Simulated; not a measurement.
# Be2Rb2As8Pb, r2SCAN: a self-consistent calculation at fixed positions

Program: an electronic-structure code (development build), plane waves with its own PAW datasets. The cell is a known structure type with other elements put in, at an estimated volume. It was generated, and needn't be a real material.

## Input

Lengths are in Å, energies in eV and positions fractional. Keys for the starting density, mixing and convergence are left out.

```yaml
crystal:
  lattice:
    - [6.164442, 0.0, 0.0]
    - [-3.082221, 5.338565, 0.0]
    - [-3.082221, 1.779518, 7.722029]
  atoms:
    - { symbol: Be, position: [0.407, 0.593, 0.221] }
    - { symbol: Be, position: [0.593, 0.407, 0.779] }
    - { symbol: Rb, position: [0.206, 0.794, 0.618] }
    - { symbol: Rb, position: [0.794, 0.206, 0.382] }
    - { symbol: As, position: [0.33, 0.67, 0.99] }
    - { symbol: As, position: [0.67, 0.33, 0.01] }
    - { symbol: Pb, position: [0.0, 0.0, 0.0] }
    - { symbol: As, position: [0.277, 0.723, 0.293] }
    - { symbol: As, position: [0.277, 0.261, 0.293] }
    - { symbol: As, position: [0.739, 0.723, 0.293] }
    - { symbol: As, position: [0.723, 0.277, 0.707] }
    - { symbol: As, position: [0.261, 0.277, 0.707] }
    - { symbol: As, position: [0.723, 0.739, 0.707] }
kpoints:
  mp_grid: { grid: [4, 4, 3], shift: [0.0, 0.0, 0.5] }
magnetization:
  spin_polarized: false
scf:
  occupations: { method: cold, width: 0.0159 }
  lower_state_search: "off"
hamiltonian:
  pseudopotentials: { kind: paw }
  xc: r2scan
basis:
  ecutwfc: 500
```

## Result

- Free energy: -57562.9734 eV per cell, -4427.9210 eV per atom (its zero depends on the PAW datasets)
- Energy extrapolated to zero smearing: -57562.9733 eV per cell
- Valence electrons: 156
- k-points at the start of the run: 17
- Spin: not polarised

Electrons near each atom are the smooth valence density's integral over a sphere (radii in Å: Be 1.31, Rb 1.40, As 1.40, Pb 1.40). The spheres may overlap, only waves up to 11 Å⁻¹ are summed, and the values aren't ionic charges.

| Atom | Electrons |
|---|---|
| Be 1 | 6.00 |
| Be 2 | 6.00 |
| Rb 3 | 7.66 |
| Rb 4 | 7.66 |
| As 5 | 14.11 |
| As 6 | 14.11 |
| Pb 7 | 11.96 |
| As 8 | 14.23 |
| As 9 | 14.23 |
| As 10 | 14.23 |
| As 11 | 14.23 |
| As 12 | 14.23 |
| As 13 | 14.23 |

Long-wave Fourier components of the smooth valence density, as its integral over the cell times exp(-iG·r), in electrons:

| h k l | d, Å | Re | Im |
|---|---|---|---|
| 0 0 1 | 7.722 | 7.07 | 0.00 |
| 1 0 0 | 5.202 | -10.7 | 0.00 |
| 1 -1 -1 | 5.202 | -10.7 | 0.00 |
| 0 1 0 | 5.202 | -10.7 | 0.00 |
| 1 0 -1 | 4.848 | 13.6 | 0.00 |
| 1 -1 0 | 4.848 | 13.6 | 0.00 |
| 0 1 1 | 4.848 | 13.6 | 0.00 |
| 0 1 -1 | 3.925 | -16.6 | 0.00 |
| 1 0 1 | 3.925 | -16.6 | 0.00 |
| 1 -1 -2 | 3.925 | -16.6 | 0.00 |
| 0 0 2 | 3.861 | -28.5 | 0.00 |
| 0 1 2 | 3.499 | 4.07 | 0.00 |
| 1 0 -2 | 3.499 | 4.07 | 0.00 |
| 1 -1 1 | 3.499 | 4.07 | 0.00 |

This state isn't known to be the ground state.
